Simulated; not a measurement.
# Sn3O4Se3P, r2SCAN: a self-consistent calculation at fixed positions

Program: an electronic-structure code (development build), plane waves with its own PAW datasets. The cell is a known structure type with other elements put in, at an estimated volume. It was generated, and needn't be a real material.

## Input

Lengths are in Å, energies in eV and positions fractional. Keys for the starting density, mixing and convergence are left out.

```yaml
crystal:
  lattice:
    - [6.461113, 3.730321, 1.701913]
    - [-6.461113, 3.730321, 1.701913]
    - [0.0, -7.460653, 1.701913]
  atoms:
    - { symbol: Sn, position: [0.6333, 0.6295, 0.2732] }
    - { symbol: Sn, position: [0.2732, 0.6333, 0.6295] }
    - { symbol: Sn, position: [0.6295, 0.2732, 0.6333] }
    - { symbol: O, position: [0.183, 0.181, 0.978] }
    - { symbol: O, position: [0.978, 0.183, 0.181] }
    - { symbol: O, position: [0.181, 0.978, 0.183] }
    - { symbol: Se, position: [0.363, 0.488, 0.824] }
    - { symbol: Se, position: [0.824, 0.363, 0.488] }
    - { symbol: Se, position: [0.488, 0.824, 0.363] }
    - { symbol: O, position: [0.648, 0.648, 0.648] }
    - { symbol: P, position: [0.0, 0.0, 0.0] }
kpoints:
  mp_grid: { grid: [4, 4, 4], shift: [0.5, 0.5, 0.5] }
magnetization:
  spin_polarized: false
scf:
  occupations: { method: gaussian, width: 0.0124 }
  lower_state_search: "off"
hamiltonian:
  pseudopotentials: { kind: paw }
  xc: r2scan
basis:
  ecutwfc: 500
```

## Result

- Free energy: -37579.0291 eV per cell, -3416.2754 eV per atom (its zero depends on the PAW datasets)
- Energy extrapolated to zero smearing: -37579.0288 eV per cell
- Valence electrons: 119
- k-points at the start of the run: 12
- Spin: not polarised

Electrons near each atom are the smooth valence density's integral over a sphere (radii in Å: Sn 1.40, O 0.95, Se 1.40, P 1.39). The spheres may overlap, only waves up to 11 Å⁻¹ are summed, and the values aren't ionic charges.

| Atom | Electrons |
|---|---|
| Sn 1 | 12.27 |
| Sn 2 | 12.27 |
| Sn 3 | 12.27 |
| O 4 | 5.77 |
| O 5 | 5.77 |
| O 6 | 5.77 |
| Se 7 | 15.24 |
| Se 8 | 15.24 |
| Se 9 | 15.24 |
| O 10 | 5.60 |
| P 11 | 7.41 |

Long-wave Fourier components of the smooth valence density, as its integral over the cell times exp(-iG·r), in electrons:

| h k l | d, Å | Re | Im |
|---|---|---|---|
| 0 1 -1 | 6.461 | 4.05 | 18.7 |
| 1 0 -1 | 6.461 | 4.05 | -18.7 |
| 1 -1 0 | 6.461 | 4.05 | 18.7 |
| 0 0 1 | 4.645 | -22.4 | 1.16 |
| 0 1 0 | 4.645 | -22.4 | 1.16 |
| 1 0 0 | 4.645 | -22.4 | 1.16 |
| 1 1 -1 | 3.772 | 32.1 | -2.63 |
| 1 -1 1 | 3.772 | 32.1 | -2.63 |
| 1 -1 -1 | 3.772 | 32.1 | 2.63 |
| 1 1 -2 | 3.730 | -12.0 | 13.4 |
| 2 -1 -1 | 3.730 | -12.0 | -13.4 |
| 1 -2 1 | 3.730 | -12.0 | 13.4 |
| 0 1 -2 | 3.257 | 14.9 | -16.2 |
| 0 2 -1 | 3.257 | 13.3 | -19.2 |

This state isn't known to be the ground state.
